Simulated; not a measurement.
# SnZr2Sb3, a composed functional: a self-consistent calculation at fixed positions

Program: an electronic-structure code (development build), plane waves with its own PAW datasets. The cell is a known structure type with other elements put in, at an estimated volume, with no exact symmetry. It was generated, and needn't be a real material.

## Input

Lengths are in Å, energies in eV and positions fractional. Keys for the starting density, mixing and convergence are left out.

```yaml
crystal:
  lattice:
    - [4.18166976, -0.05269226, 0.13683024]
    - [-0.05269226, 4.13894917, -0.15554925]
    - [0.3020064, -0.34332269, 8.84559133]
  atoms:
    - { symbol: Sn, position: [0.005912, 0.020285, 0.006363] }
    - { symbol: Zr, position: [0.009716, 0.498298, 0.726839] }
    - { symbol: Zr, position: [0.51728, 0.018025, 0.263606] }
    - { symbol: Sb, position: [0.487782, 0.500306, 0.992712] }
    - { symbol: Sb, position: [0.957801, 0.521052, 0.394242] }
    - { symbol: Sb, position: [0.484475, 0.997652, 0.613996] }
kpoints:
  mp_grid: { grid: [3, 3, 1], shift: [0, 0, 0] }
magnetization:
  spin_polarized: false
scf:
  occupations: { method: fermi_dirac, width: 0.0561 }
hamiltonian:
  pseudopotentials: { kind: paw }
  xc:
    exchange: hjs_pbesol
    correlation: pbesol
    exx: { coeff: 0.281, omega: 0.199 }
basis:
  ecutwfc: 420
```

## Result

The hybrid ran on the mesh above. Its free energy and density were then corrected to a 4×4×2 mesh, by adding the change that a PBEsol run showed between the two meshes.

- Free energy: -33585.2219 eV per cell, -5597.5370 eV per atom (its zero depends on the PAW datasets)
- Valence electrons: 83
- k-points at the start of the run: 5
- Spin: not polarised

Electrons near each atom are the smooth valence density's integral over a sphere (radii in Å: Sn 1.40, Zr 1.40, Sb 1.40). The spheres may overlap, only waves up to 11 Å⁻¹ are summed, and the values aren't ionic charges.

| Atom | Electrons |
|---|---|
| Sn 1 | 12.36 |
| Zr 2 | 9.84 |
| Zr 3 | 9.82 |
| Sb 4 | 13.22 |
| Sb 5 | 13.14 |
| Sb 6 | 13.15 |

Long-wave Fourier components of the smooth valence density, as its integral over the cell times exp(-iG·r), in electrons:

| h k l | d, Å | Re | Im |
|---|---|---|---|
| 0 0 1 | 8.812 | 2.83 | 0.59 |
| 0 0 2 | 4.406 | 10.1 | -0.99 |
| 1 0 0 | 4.174 | -1.08 | 1.01 |
| 0 1 0 | 4.129 | -0.82 | -0.61 |
| 1 0 1 | 3.871 | 2.39 | -1.94 |
| 0 1 -1 | 3.852 | -0.08 | -0.18 |
| 1 0 -1 | 3.680 | -4.88 | -2.90 |
| 0 1 1 | 3.636 | -0.18 | -4.12 |
| 1 0 2 | 3.134 | -3.16 | 12.5 |
| 0 1 -2 | 3.132 | -0.82 | 16.7 |
| 1 -1 0 | 2.967 | -11.5 | -2.29 |
| 0 0 3 | 2.938 | 28.6 | -0.08 |
| 1 0 -2 | 2.936 | 3.47 | -13.6 |
| 0 1 2 | 2.906 | -2.74 | -15.8 |

This state isn't known to be the ground state.
